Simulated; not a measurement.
# Ta2O6Li2, PBE: a self-consistent calculation at fixed positions

Program: an electronic-structure code (development build), plane waves with its own PAW datasets. The cell matches entry 2311711 of the Crystallography Open Database, at 0.978 times its volume per atom.

## Input

Lengths are in Å, energies in eV and positions fractional. Keys for the starting density, mixing and convergence are left out.

```yaml
crystal:
  lattice:
    - [5.109288, 0.0, 0.0]
    - [-2.554644, 4.424774, 0.0]
    - [-2.554644, 1.474925, 4.554491]
  atoms:
    - { symbol: Ta, position: [0.0013, 0.9987, 0.0039] }
    - { symbol: Ta, position: [0.5013, 0.4987, 0.5039] }
    - { symbol: O, position: [0.1203, 0.2742, 0.2103] }
    - { symbol: O, position: [0.7258, 0.6358, 0.2103] }
    - { symbol: O, position: [0.3642, 0.8797, 0.2103] }
    - { symbol: O, position: [0.2258, 0.3797, 0.7103] }
    - { symbol: O, position: [0.8642, 0.7742, 0.7103] }
    - { symbol: O, position: [0.6203, 0.1358, 0.7103] }
    - { symbol: Li, position: [0.282, 0.718, 0.846] }
    - { symbol: Li, position: [0.782, 0.218, 0.346] }
kpoints:
  mp_grid: { grid: [4, 4, 4], shift: [0.0, 0.0, 0.5] }
magnetization:
  spin_polarized: false
scf:
  occupations: { method: fermi_dirac }
  lower_state_search: "off"
hamiltonian:
  pseudopotentials: { kind: paw }
  xc: pbe
total_charge: 2
basis:
  ecutwfc: 420
```

## Result

- Free energy: -23706.0853 eV per cell, -2370.6085 eV per atom (its zero depends on the PAW datasets)
- Energy extrapolated to zero smearing: -23705.9186 eV per cell
- Valence electrons: 66
- k-points at the start of the run: 10
- Spin: not polarised

Electrons near each atom are the smooth valence density's integral over a sphere (radii in Å: Ta 1.40, O 0.95, Li 1.40). The spheres may overlap, only waves up to 11 Å⁻¹ are summed, and the values aren't ionic charges.

| Atom | Electrons |
|---|---|
| Ta 1 | 11.88 |
| Ta 2 | 11.88 |
| O 3 | 5.69 |
| O 4 | 5.69 |
| O 5 | 5.69 |
| O 6 | 5.69 |
| O 7 | 5.69 |
| O 8 | 5.69 |
| Li 9 | 3.18 |
| Li 10 | 3.18 |

Long-wave Fourier components of the smooth valence density, as its integral over the cell times exp(-iG·r), in electrons:

| h k l | d, Å | Re | Im |
|---|---|---|---|
| 0 1 1 | 3.714 | 15.9 | 3.24 |
| 1 0 -1 | 3.714 | 15.9 | -3.24 |
| 1 -1 0 | 3.714 | 15.9 | 3.24 |
| 0 1 -1 | 2.704 | 9.97 | 3.23 |
| 1 0 1 | 2.704 | 9.97 | -3.23 |
| 1 -1 -2 | 2.704 | 9.97 | 3.23 |
| 1 1 0 | 2.555 | 2.90 | 0.00 |
| 2 -1 -1 | 2.555 | 2.90 | 0.00 |
| 1 -2 -1 | 2.555 | 2.90 | 0.00 |
| 0 0 2 | 2.277 | -10.9 | -7.57 |
| 1 1 1 | 2.228 | -15.9 | -4.07 |
| 1 1 -1 | 2.228 | 15.9 | -4.07 |
| 1 -2 0 | 2.228 | -15.9 | -4.07 |
| 1 -2 -2 | 2.228 | 15.9 | -4.07 |

This state isn't known to be the ground state.
